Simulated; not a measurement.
# O4Ag4K4, LDA: a self-consistent calculation at fixed positions

Program: an electronic-structure code (development build), plane waves with its own PAW datasets. The cell matches entry 1535581 of the Crystallography Open Database, at 0.982 times its volume per atom.

## Input

Lengths are in Å, energies in eV and positions fractional. Keys for the starting density, mixing and convergence are left out.

```yaml
crystal:
  lattice:
    - [-4.92650236, 4.92650236, 2.7117632]
    - [4.92650236, -4.92650236, 2.7117632]
    - [4.92650236, 4.92650236, -2.7117632]
  atoms:
    - { symbol: O, position: [0.2469, 0.4534, 0.2065] }
    - { symbol: O, position: [0.5466, 0.7531, 0.7935] }
    - { symbol: O, position: [0.2469, 0.0404, 0.7935] }
    - { symbol: O, position: [0.9596, 0.7531, 0.2065] }
    - { symbol: Ag, position: [0.398, 0.602, 0.5] }
    - { symbol: Ag, position: [0.398, 0.898, 0.796] }
    - { symbol: Ag, position: [0.102, 0.898, 0.5] }
    - { symbol: Ag, position: [0.102, 0.602, 0.204] }
    - { symbol: K, position: [0.7413, 0.9184, 0.1771] }
    - { symbol: K, position: [0.0816, 0.2587, 0.8229] }
    - { symbol: K, position: [0.7413, 0.5642, 0.8229] }
    - { symbol: K, position: [0.4358, 0.2587, 0.1771] }
kpoints:
  mp_grid: { grid: [4, 4, 3], shift: [0.0, 0.0, 0.0] }
magnetization:
  spin_polarized: false
scf:
  occupations: { method: gaussian, width: 0.061 }
  lower_state_search: "off"
hamiltonian:
  pseudopotentials: { kind: paw }
  xc: lda
basis:
  ecutwfc: 420
```

## Result

- Free energy: -38038.0528 eV per cell, -3169.8377 eV per atom (its zero depends on the PAW datasets)
- Energy extrapolated to zero smearing: -38038.0528 eV per cell
- Valence electrons: 136
- k-points at the start of the run: 17
- Spin: not polarised

Electrons near each atom are the smooth valence density's integral over a sphere (radii in Å: O 0.95, Ag 1.40, K 1.40). The spheres may overlap, only waves up to 11 Å⁻¹ are summed, and the values aren't ionic charges.

| Atom | Electrons |
|---|---|
| O 1 | 5.57 |
| O 2 | 5.57 |
| O 3 | 5.57 |
| O 4 | 5.57 |
| Ag 5 | 18.22 |
| Ag 6 | 18.22 |
| Ag 7 | 18.22 |
| Ag 8 | 18.22 |
| K 9 | 7.88 |
| K 10 | 7.88 |
| K 11 | 7.88 |
| K 12 | 7.88 |

Long-wave Fourier components of the smooth valence density, as its integral over the cell times exp(-iG·r), in electrons:

| h k l | d, Å | Re | Im |
|---|---|---|---|
| 0 0 1 | 6.967 | -4.75 | 0.00 |
| 1 -1 0 | 6.967 | -4.75 | 0.00 |
| 1 -1 1 | 4.926 | -11.3 | 0.00 |
| 1 -1 -1 | 4.926 | -11.3 | 0.00 |
| 0 1 0 | 4.751 | -0.79 | 38.5 |
| 0 1 -1 | 4.751 | -0.79 | -38.5 |
| 1 0 0 | 4.751 | -0.79 | -38.5 |
| 1 0 -1 | 4.751 | -0.79 | 38.5 |
| 0 0 2 | 3.484 | -26.1 | 0.00 |
| 2 -2 0 | 3.484 | -26.1 | 0.00 |
| 0 1 1 | 3.420 | 0.00 | 8.38 |
| 0 1 -2 | 3.420 | 0.00 | -8.38 |
| 1 0 1 | 3.420 | 0.00 | -8.38 |
| 1 0 -2 | 3.420 | 0.00 | 8.38 |

This state isn't known to be the ground state.
